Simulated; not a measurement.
# Na4O7, PBEsol: a self-consistent calculation at fixed positions

Program: an electronic-structure code (development build), plane waves with its own PAW datasets. The cell is a crystal's, with a point defect. It was generated, and needn't be a real material.

## Input

Lengths are in Å, energies in eV and positions fractional. Keys for the starting density, mixing and convergence are left out.

```yaml
crystal:
  lattice:
    - [4.333623, 0.00497, 0.001087]
    - [0.007341, 5.621013, 3.502502]
    - [-0.005586, -5.626713, 3.511682]
  atoms:
    - { symbol: Na, position: [0.996816, 0.003948, 0.005334] }
    - { symbol: Na, position: [0.997465, 0.498714, 0.499197] }
    - { symbol: Na, position: [0.504032, 0.501429, 0.001575] }
    - { symbol: Na, position: [0.506748, 0.992941, 0.497091] }
    - { symbol: O, position: [0.119183, 0.71753, 0.286085] }
    - { symbol: O, position: [0.113481, 0.216364, 0.783798] }
    - { symbol: O, position: [0.881092, 0.785, 0.218338] }
    - { symbol: O, position: [0.889508, 0.285207, 0.721426] }
    - { symbol: O, position: [0.624003, 0.784032, 0.714997] }
    - { symbol: O, position: [0.383726, 0.216277, 0.282342] }
    - { symbol: O, position: [0.371036, 0.714687, 0.788036] }
kpoints:
  mp_grid: { grid: [4, 3, 3], shift: [0.5, 0.0, 0.5] }
magnetization:
  spin_polarized: false
scf:
  occupations: { method: fermi_dirac, width: 0.0196 }
  lower_state_search: "off"
hamiltonian:
  pseudopotentials: { kind: paw }
  xc: pbesol
basis:
  ecutwfc: 420
```

## Result

- Free energy: -9817.9946 eV per cell, -892.5450 eV per atom (its zero depends on the PAW datasets)
- Energy extrapolated to zero smearing: -9817.9716 eV per cell
- Valence electrons: 78
- k-points at the start of the run: 18
- Spin: not polarised

Electrons near each atom are the smooth valence density's integral over a sphere (radii in Å: Na 1.40, O 0.95). The spheres may overlap, only waves up to 11 Å⁻¹ are summed, and the values aren't ionic charges.

| Atom | Electrons |
|---|---|
| Na 1 | 8.28 |
| Na 2 | 8.28 |
| Na 3 | 8.27 |
| Na 4 | 8.32 |
| O 5 | 5.85 |
| O 6 | 6.00 |
| O 7 | 5.85 |
| O 8 | 6.01 |
| O 9 | 5.70 |
| O 10 | 5.35 |
| O 11 | 5.68 |

Long-wave Fourier components of the smooth valence density, as the integral over the cell of the density times exp(-iG·r), in electrons:

| h k l | d, Å | Re | Im |
|---|---|---|---|
| 0 0 1 | 5.956 | -1.09 | 4.62 |
| 0 1 0 | 5.947 | 1.25 | 5.44 |
| 0 1 -1 | 5.624 | -4.74 | 2.23 |
| 1 0 0 | 4.334 | 4.00 | -3.11 |
| 0 1 1 | 3.507 | 4.46 | -1.03 |
| 1 0 -1 | 3.506 | 3.85 | 1.73 |
| 1 1 0 | 3.505 | -4.02 | -2.64 |
| 1 0 1 | 3.503 | -2.40 | -3.45 |
| 1 -1 0 | 3.500 | 2.48 | 4.67 |
| 1 1 -1 | 3.437 | 5.32 | -4.58 |
| 1 -1 1 | 3.429 | 7.26 | -1.94 |
| 0 1 -2 | 3.309 | -2.70 | -2.81 |
| 0 2 -1 | 3.304 | 2.66 | 2.59 |
| 0 0 2 | 2.978 | -0.92 | 2.12 |

This state isn't known to be the ground state.
